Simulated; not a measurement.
# Li5Sn4Cd3S5, r2SCAN: a self-consistent calculation at fixed positions

Program: an electronic-structure code (development build), plane waves with its own PAW datasets. The system is an isolated atom, molecule or cluster in a periodic box.

## Input

Lengths are in Å, energies in eV and positions fractional. Keys for the starting density, mixing and convergence are left out.

```yaml
crystal:
  lattice:
    - [16.698878, 0.0, 0.0]
    - [0.0, 16.545382, 0.0]
    - [0.0, 0.0, 17.483242]
  atoms:
    - { symbol: Li, position: [0.694510179, 0.371557735, 0.478972443] }
    - { symbol: Sn, position: [0.305489821, 0.409279323, 0.431947424] }
    - { symbol: Sn, position: [0.603063496, 0.390222985, 0.671080599] }
    - { symbol: Cd, position: [0.42010864, 0.510312781, 0.708215604] }
    - { symbol: S, position: [0.626821614, 0.450530026, 0.562255246] }
    - { symbol: S, position: [0.445688414, 0.5767303, 0.59588079] }
    - { symbol: S, position: [0.42617702, 0.381619964, 0.490235125] }
    - { symbol: S, position: [0.471284751, 0.379169308, 0.69543837] }
    - { symbol: Li, position: [0.406195345, 0.308323939, 0.594178043] }
    - { symbol: Li, position: [0.513965868, 0.489261079, 0.505396953] }
    - { symbol: Li, position: [0.323438562, 0.611887432, 0.533725386] }
    - { symbol: Sn, position: [0.673365577, 0.572458064, 0.375701586] }
    - { symbol: Cd, position: [0.482226181, 0.684763261, 0.405967146] }
    - { symbol: S, position: [0.527546845, 0.545491085, 0.39931271] }
    - { symbol: Li, position: [0.473170783, 0.482665026, 0.291784396] }
    - { symbol: Sn, position: [0.521217659, 0.691676061, 0.615938095] }
    - { symbol: Cd, position: [0.693822168, 0.569698357, 0.584302936] }
kpoints:
  mp_grid: { grid: [1, 1, 1], shift: [0.0, 0.0, 0.0] }
magnetization:
  spin_polarized: true
scf:
  occupations: { method: gaussian, width: 0.062 }
hamiltonian:
  pseudopotentials: { kind: paw }
  xc: r2scan
basis:
  ecutwfc: 500
```

## Result

- Free energy: -54510.1494 eV per cell, -3206.4794 eV per atom (its zero depends on the PAW datasets)
- Energy extrapolated to zero smearing: -54510.1477 eV per cell
- Valence electrons: 161
- k-points at the start of the run: 1
- Spin: collinear
- Total spin moment of the cell: about -1.0 μB

Electrons near each atom are the smooth valence density's integral over a sphere (radii in Å: Li 1.40, Sn 1.40, Cd 1.40, S 1.32). The spheres may overlap, only waves up to 11 Å⁻¹ are summed, and the values aren't ionic charges. The spin moments are the program's own, from other spheres that don't overlap.

| Atom | Electrons | Spin moment, μB |
|---|---|---|
| Li 1 | 2.43 | 0.01 |
| Sn 2 | 12.19 | -0.12 |
| Sn 3 | 12.53 | -0.01 |
| Cd 4 | 18.87 | -0.08 |
| S 5 | 5.73 | -0.01 |
| S 6 | 5.57 | -0.04 |
| S 7 | 5.44 | -0.10 |
| S 8 | 5.54 | -0.02 |
| Li 9 | 2.72 | -0.01 |
| Li 10 | 3.43 | 0.00 |
| Li 11 | 2.35 | -0.03 |
| Sn 12 | 12.08 | 0.22 |
| Cd 13 | 18.67 | 0.02 |
| S 14 | 5.48 | 0.05 |
| Li 15 | 2.37 | -0.01 |
| Sn 16 | 12.15 | 0.01 |
| Cd 17 | 18.73 | -0.03 |

Long-wave Fourier components of the smooth valence density, as its integral over the cell times exp(-iG·r), in electrons:

| h k l | d, Å | Re | Im |
|---|---|---|---|
| 0 0 1 | 17.483 | -112 | 30.3 |
| 1 0 0 | 16.699 | -116 | 14.0 |
| 0 1 0 | 16.545 | -121 | 21.8 |
| 1 0 1 | 12.076 | 72.9 | -39.0 |
| 1 0 -1 | 12.076 | 82.0 | 13.7 |
| 0 1 1 | 12.017 | 91.0 | -45.4 |
| 0 1 -1 | 12.017 | 72.7 | 6.68 |
| 1 1 0 | 11.753 | 70.3 | -33.4 |
| 1 -1 0 | 11.753 | 95.6 | 7.70 |
| 1 1 1 | 9.754 | -49.6 | 59.0 |
| 1 1 -1 | 9.754 | -32.5 | 3.21 |
| 1 -1 1 | 9.754 | -53.2 | 11.3 |
| 1 -1 -1 | 9.754 | -76.1 | -22.9 |
| 0 0 2 | 8.742 | 18.3 | -17.0 |

This state isn't known to be the ground state.
